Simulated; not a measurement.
# CoLaZn3, r2SCAN: a self-consistent calculation at fixed positions

Program: an electronic-structure code (development build), plane waves with its own PAW datasets. The cell is a known structure type with other elements put in, then strained and with its atoms displaced. It was generated, and needn't be a real material.

## Input

Lengths are in Å, energies in eV and positions fractional. Keys for the starting density, mixing and convergence are left out.

```yaml
crystal:
  lattice:
    - [4.0683, -0.03683, -0.007829]
    - [-0.03683, 4.279207, 0.073698]
    - [-0.007829, 0.073698, 4.049964]
  atoms:
    - { symbol: Co, position: [0.516676, 0.507852, 0.524962] }
    - { symbol: La, position: [0.013347, 0.007941, 0.024969] }
    - { symbol: Zn, position: [0.514088, 0.483501, 0.019566] }
    - { symbol: Zn, position: [0.98692, 0.487368, 0.52233] }
    - { symbol: Zn, position: [0.477218, 0.003822, 0.501939] }
kpoints:
  mp_grid: { grid: [5, 4, 5], shift: [0.0, 0.5, 0.5] }
magnetization:
  spin_polarized: false
scf:
  occupations: { method: fermi_dirac }
  lower_state_search: "off"
hamiltonian:
  pseudopotentials: { kind: paw }
  xc: r2scan
basis:
  ecutwfc: 500
```

## Result

- Free energy: -21370.2607 eV per cell, -4274.0521 eV per atom (its zero depends on the PAW datasets)
- Energy extrapolated to zero smearing: -21370.2126 eV per cell
- Valence electrons: 64
- k-points at the start of the run: 50
- Spin: not polarised

Electrons near each atom are the smooth valence density's integral over a sphere (radii in Å: Co 1.39, La 1.40, Zn 1.40). The spheres may overlap, only waves up to 11 Å⁻¹ are summed, and the values aren't ionic charges.

| Atom | Electrons |
|---|---|
| Co 1 | 18.39 |
| La 2 | 8.43 |
| Zn 3 | 12.35 |
| Zn 4 | 12.40 |
| Zn 5 | 12.04 |

Long-wave Fourier components of the smooth valence density, as its integral over the cell times exp(-iG·r), in electrons:

| h k l | d, Å | Re | Im |
|---|---|---|---|
| 0 1 0 | 4.277 | -18.1 | -1.65 |
| 1 0 0 | 4.068 | -17.9 | 1.27 |
| 0 0 1 | 4.048 | -17.9 | 1.59 |
| 0 1 1 | 2.993 | 7.87 | -3.48 |
| 1 -1 0 | 2.974 | 8.12 | -3.88 |
| 1 1 0 | 2.922 | 7.98 | -4.66 |
| 0 1 -1 | 2.889 | 7.80 | 1.78 |
| 1 0 -1 | 2.874 | 7.92 | 0.08 |
| 1 0 1 | 2.865 | 7.40 | -0.79 |
| 1 -1 -1 | 2.428 | 13.4 | 1.05 |
| 1 1 1 | 2.394 | 13.7 | 2.85 |
| 1 -1 1 | 2.366 | 12.9 | -0.26 |
| 1 1 -1 | 2.345 | 12.7 | 4.12 |
| 0 2 0 | 2.138 | 31.6 | 0.97 |

This state isn't known to be the ground state.
